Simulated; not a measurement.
# Te8Al4Ca2, a composed functional: a self-consistent calculation at fixed positions

Program: an electronic-structure code (development build), plane waves with its own PAW datasets. The cell is a crystal's, with a point defect. It was generated, and needn't be a real material.

## Input

Lengths are in Å, energies in eV and positions fractional. Keys for the starting density, mixing and convergence are left out.

```yaml
crystal:
  lattice:
    - [7.21169, -0.006618, -0.04499]
    - [-0.004482, 4.749521, 0.11962]
    - [-1.86003, 0.221579, 9.370221]
  atoms:
    - { symbol: Te, position: [0.607323, 0.230344, 0.090338] }
    - { symbol: Al, position: [0.330522, 0.718862, 0.9177] }
    - { symbol: Te, position: [0.150499, 0.228855, 0.09291] }
    - { symbol: Te, position: [0.845904, 0.787626, 0.934314] }
    - { symbol: Al, position: [0.332647, 0.239963, 0.902957] }
    - { symbol: Al, position: [0.641603, 0.74318, 0.127918] }
    - { symbol: Ca, position: [0.756829, 0.238785, 0.425644] }
    - { symbol: Ca, position: [0.253167, 0.76172, 0.579854] }
    - { symbol: Te, position: [0.559439, 0.203532, 0.712505] }
    - { symbol: Te, position: [0.419654, 0.730904, 0.303482] }
    - { symbol: Te, position: [0.080905, 0.234022, 0.683608] }
    - { symbol: Te, position: [0.933665, 0.741679, 0.306648] }
    - { symbol: Al, position: [0.826966, 0.254857, 0.861522] }
    - { symbol: Te, position: [0.164036, 0.74384, 0.125396] }
kpoints:
  mp_grid: { grid: [3, 4, 2], shift: [0.0, 0.0, 0.5] }
magnetization:
  spin_polarized: false
scf:
  occupations: { method: fermi_dirac, width: 0.0372 }
  lower_state_search: "off"
hamiltonian:
  pseudopotentials: { kind: paw }
  xc: { exchange: r2scan, correlation: pbe }
basis:
  ecutwfc: 500
```

## Result

- Free energy: -61750.5650 eV per cell, -4410.7546 eV per atom (its zero depends on the PAW datasets)
- Energy extrapolated to zero smearing: -61750.5544 eV per cell
- Valence electrons: 160
- k-points at the start of the run: 12
- Spin: not polarised

Electrons near each atom are the smooth valence density's integral over a sphere (radii in Å: Te 1.40, Al 1.40, Ca 1.40). The spheres may overlap, only waves up to 11 Å⁻¹ are summed, and the values aren't ionic charges.

| Atom | Electrons |
|---|---|
| Te 1 | 14.65 |
| Al 2 | 2.49 |
| Te 3 | 14.84 |
| Te 4 | 14.63 |
| Al 5 | 2.93 |
| Al 6 | 2.88 |
| Ca 7 | 8.42 |
| Ca 8 | 8.46 |
| Te 9 | 14.52 |
| Te 10 | 14.70 |
| Te 11 | 14.43 |
| Te 12 | 14.51 |
| Al 13 | 2.84 |
| Te 14 | 15.25 |

Long-wave Fourier components of the smooth valence density, as the integral over the cell of the density times exp(-iG·r), in electrons:

| h k l | d, Å | Re | Im |
|---|---|---|---|
| 0 0 1 | 9.350 | 21.1 | -17.6 |
| 1 0 0 | 7.065 | 9.92 | -6.21 |
| 1 0 -1 | 6.276 | 10.1 | 3.08 |
| 1 0 1 | 5.160 | 0.32 | -1.12 |
| 0 1 0 | 4.745 | 9.15 | 0.18 |
| 0 0 2 | 4.675 | -10.9 | -22.6 |
| 1 0 -2 | 4.318 | 36.9 | 6.61 |
| 0 1 1 | 4.317 | 34.3 | 4.96 |
| 0 1 -1 | 4.151 | -27.3 | -7.30 |
| 1 1 0 | 3.954 | 11.1 | 17.0 |
| 1 -1 0 | 3.925 | -11.5 | -10.1 |
| 1 -1 -1 | 3.833 | 17.7 | -18.5 |
| 1 1 -1 | 3.739 | -13.7 | 25.5 |
| 1 0 2 | 3.582 | -23.1 | 5.08 |

This state isn't known to be the ground state.
